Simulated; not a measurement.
# Ba2Co2S4, r2SCAN: a self-consistent calculation at fixed positions

Program: an electronic-structure code (development build), plane waves with its own PAW datasets. The cell matches entry 1005016 of the Crystallography Open Database, at 0.978 times its volume per atom.

## Input

Lengths are in Å, energies in eV and positions fractional. Keys for the starting density, mixing and convergence are left out.

```yaml
crystal:
  lattice:
    - [3.19711847, 3.22258106, 0.0]
    - [3.19711847, -3.22258106, 0.0]
    - [0.0, 0.0, -8.87527593]
  atoms:
    - { symbol: Ba, position: [0.25, 0.75, 0.8019], spin: 0.0 }
    - { symbol: Ba, position: [0.75, 0.25, 0.1981], spin: 0.0 }
    - { symbol: Co, position: [0.25, 0.75, 0.4068], spin: 3.0 }
    - { symbol: Co, position: [0.75, 0.25, 0.5932], spin: -3.0 }
    - { symbol: S, position: [0.25, 0.75, 0.1504], spin: 0.0 }
    - { symbol: S, position: [0.75, 0.25, 0.8496], spin: 0.0 }
    - { symbol: S, position: [0.75, 0.75, 0.5], spin: 0.0 }
    - { symbol: S, position: [0.25, 0.25, 0.5], spin: 0.0 }
kpoints:
  mp_grid: { grid: [4, 4, 2], shift: [0.5, 0.5, 0.0] }
magnetization:
  spin_polarized: true
scf:
  occupations: { method: fermi_dirac }
hamiltonian:
  pseudopotentials: { kind: paw }
  xc: r2scan
basis:
  ecutwfc: 500
```

## Result

- Free energy: -25826.4225 eV per cell, -3228.3028 eV per atom (its zero depends on the PAW datasets)
- Energy extrapolated to zero smearing: -25826.3751 eV per cell
- Valence electrons: 78
- k-points at the start of the run: 12
- Spin: collinear
- Total spin moment of the cell: about 0.0 μB

Electrons near each atom are the smooth valence density's integral over a sphere (radii in Å: Ba 1.40, Co 1.39, S 1.32). The spheres may overlap, only waves up to 11 Å⁻¹ are summed, and the values aren't ionic charges. The spin moments are the program's own, from other spheres that don't overlap.

| Atom | Electrons | Spin moment, μB |
|---|---|---|
| Ba 1 | 7.36 | 0.01 |
| Ba 2 | 7.36 | -0.01 |
| Co 3 | 16.53 | 2.08 |
| Co 4 | 16.53 | -2.08 |
| S 5 | 5.40 | 0.07 |
| S 6 | 5.40 | -0.07 |
| S 7 | 5.46 | 0.00 |
| S 8 | 5.46 | 0.00 |

Long-wave Fourier components of the smooth valence density, as its integral over the cell times exp(-iG·r), in electrons:

| h k l | d, Å | Re | Im |
|---|---|---|---|
| 0 0 1 | 8.875 | -26.1 | 0.00 |
| 0 0 2 | 4.438 | 7.78 | 0.00 |
| 0 1 1 | 4.041 | 12.2 | 0.00 |
| 0 1 -1 | 4.041 | -12.2 | 0.00 |
| 1 0 1 | 4.041 | -12.2 | 0.00 |
| 1 0 -1 | 4.041 | 12.2 | 0.00 |
| 1 -1 0 | 3.223 | -33.6 | 0.00 |
| 1 1 0 | 3.197 | 33.4 | 0.00 |
| 0 1 2 | 3.173 | -22.7 | 0.00 |
| 0 1 -2 | 3.173 | 22.7 | 0.00 |
| 1 0 2 | 3.173 | 22.7 | 0.00 |
| 1 0 -2 | 3.173 | -22.7 | 0.00 |
| 1 -1 1 | 3.029 | 10.1 | 0.03 |
| 1 -1 -1 | 3.029 | 10.1 | -0.03 |

This state isn't known to be the ground state.
